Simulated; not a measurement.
# Cs2Nd2Cd2SnGe5, PBE: a self-consistent calculation at fixed positions

Program: an electronic-structure code (development build), plane waves with its own PAW datasets. The cell is a crystal's, with a point defect. It was generated, and needn't be a real material.

## Input

Lengths are in Å, energies in eV and positions fractional. Keys for the starting density, mixing and convergence are left out.

```yaml
crystal:
  lattice:
    - [4.415481, 0.056295, 0.013102]
    - [2.10464, -7.961011, 0.017293]
    - [-0.034288, 0.01535, -11.398851]
  atoms:
    - { symbol: Cs, position: [0.755164, 0.505277, 0.250063] }
    - { symbol: Cs, position: [0.235215, 0.502189, 0.728494] }
    - { symbol: Nd, position: [0.003893, 0.998233, 0.470646] }
    - { symbol: Nd, position: [0.970699, 0.018095, 0.005025] }
    - { symbol: Cd, position: [0.465516, 0.085686, 0.271822] }
    - { symbol: Cd, position: [0.515653, 0.92224, 0.771519] }
    - { symbol: Sn, position: [0.326068, 0.259879, 0.458312] }
    - { symbol: Ge, position: [0.603685, 0.761607, 0.935518] }
    - { symbol: Ge, position: [0.597059, 0.733369, 0.547432] }
    - { symbol: Ge, position: [0.320185, 0.2504, 0.056804] }
    - { symbol: Ge, position: [0.064332, 0.889988, 0.256889] }
    - { symbol: Ge, position: [0.939419, 0.109426, 0.760623] }
kpoints:
  mp_grid: { grid: [4, 3, 2], shift: [0.0, 0.5, 0.0] }
magnetization:
  spin_polarized: false
scf:
  occupations: { method: fermi_dirac }
  lower_state_search: "off"
hamiltonian:
  pseudopotentials: { kind: paw }
  xc: pbe
basis:
  ecutwfc: 420
```

## Result

- Free energy: -70005.3799 eV per cell, -5833.7817 eV per atom (its zero depends on the PAW datasets)
- Energy extrapolated to zero smearing: -70004.7339 eV per cell
- Valence electrons: 170
- k-points at the start of the run: 14
- Spin: not polarised

Electrons near each atom are the smooth valence density's integral over a sphere (radii in Å: Cs 1.40, Nd 1.40, Cd 1.40, Sn 1.40, Ge 1.40). The spheres may overlap, only waves up to 11 Å⁻¹ are summed, and the values aren't ionic charges.

| Atom | Electrons |
|---|---|
| Cs 1 | 6.70 |
| Cs 2 | 6.70 |
| Nd 3 | 11.66 |
| Nd 4 | 11.57 |
| Cd 5 | 18.92 |
| Cd 6 | 18.97 |
| Sn 7 | 12.32 |
| Ge 8 | 12.88 |
| Ge 9 | 12.58 |
| Ge 10 | 12.72 |
| Ge 11 | 12.93 |
| Ge 12 | 12.74 |

Long-wave Fourier components of the smooth valence density, as its integral over the cell times exp(-iG·r), in electrons:

| h k l | d, Å | Re | Im |
|---|---|---|---|
| 0 0 1 | 11.399 | -1.32 | -1.80 |
| 0 1 0 | 7.987 | 61.3 | -1.40 |
| 0 1 -1 | 6.550 | 21.9 | 1.33 |
| 0 1 1 | 6.533 | -13.6 | -2.36 |
| 0 0 2 | 5.699 | -11.5 | 13.6 |
| 0 1 -2 | 4.646 | -13.8 | -16.5 |
| 0 1 2 | 4.633 | -21.3 | 14.0 |
| 1 0 0 | 4.283 | -19.8 | -6.84 |
| 1 1 0 | 4.227 | -23.0 | -9.04 |
| 1 0 -1 | 4.016 | 15.1 | 8.08 |
| 1 0 1 | 4.003 | -13.6 | -2.23 |
| 0 2 0 | 3.994 | 4.06 | -2.40 |
| 1 1 -1 | 3.972 | -19.4 | -0.15 |
| 1 1 1 | 3.955 | 14.9 | -1.07 |

This state isn't known to be the ground state.
